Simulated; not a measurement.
# GdPd2Al3, RPBE: a self-consistent calculation at fixed positions

Program: an electronic-structure code (development build), plane waves with its own PAW datasets. The cell matches entry 1523411 of the Crystallography Open Database, at 0.992 times its volume per atom.

## Input

Lengths are in Å, energies in eV and positions fractional. Keys for the starting density, mixing and convergence are left out.

```yaml
crystal:
  lattice:
    - [5.37804046, 0.0, 0.0]
    - [-2.68902023, 4.65752426, 0.0]
    - [0.0, 0.0, 4.18293144]
  atoms:
    - { symbol: Gd, position: [0.0, 0.0, 0.0] }
    - { symbol: Pd, position: [0.3333, 0.6667, 0.0] }
    - { symbol: Pd, position: [0.6666, 0.3333, 0.0] }
    - { symbol: Al, position: [0.5, 0.0, 0.5] }
    - { symbol: Al, position: [0.5, 0.5, 0.5] }
    - { symbol: Al, position: [0.0, 0.5, 0.5] }
kpoints:
  mp_grid: { grid: [4, 4, 4], shift: [0.0, 0.0, 0.0] }
magnetization:
  spin_polarized: false
scf:
  occupations: { method: fermi_dirac }
  lower_state_search: "off"
hamiltonian:
  pseudopotentials: { kind: paw }
  xc: rpbe
basis:
  ecutwfc: 420
```

## Result

- Free energy: -24923.1807 eV per cell, -4153.8635 eV per atom (its zero depends on the PAW datasets)
- Energy extrapolated to zero smearing: -24922.7309 eV per cell
- Valence electrons: 63
- k-points at the start of the run: 21
- Spin: not polarised

Electrons near each atom are the smooth valence density's integral over a sphere (radii in Å: Gd 1.40, Pd 1.40, Al 1.40). The spheres may overlap, only waves up to 11 Å⁻¹ are summed, and the values aren't ionic charges.

| Atom | Electrons |
|---|---|
| Gd 1 | 15.82 |
| Pd 2 | 17.51 |
| Pd 3 | 17.51 |
| Al 4 | 2.34 |
| Al 5 | 2.34 |
| Al 6 | 2.34 |

Long-wave Fourier components of the smooth valence density, as its integral over the cell times exp(-iG·r), in electrons:

| h k l | d, Å | Re | Im |
|---|---|---|---|
| 0 1 0 | 4.657 | -2.49 | 0.00 |
| 1 0 0 | 4.657 | -2.50 | 0.00 |
| 1 -1 0 | 4.657 | -2.50 | 0.00 |
| 0 0 1 | 4.183 | 37.9 | 0.00 |
| 0 1 1 | 3.112 | -0.55 | 0.00 |
| 0 1 -1 | 3.112 | -0.55 | 0.00 |
| 1 0 1 | 3.112 | -0.56 | 0.00 |
| 1 0 -1 | 3.112 | -0.56 | 0.00 |
| 1 -1 1 | 3.112 | -0.56 | 0.00 |
| 1 -1 -1 | 3.112 | -0.56 | 0.00 |
| 1 1 0 | 2.689 | 30.4 | 0.01 |
| 1 -2 0 | 2.689 | 30.4 | 0.01 |
| 2 -1 0 | 2.689 | 30.4 | 0.01 |
| 0 2 0 | 2.329 | -0.90 | 0.00 |

This state isn't known to be the ground state.
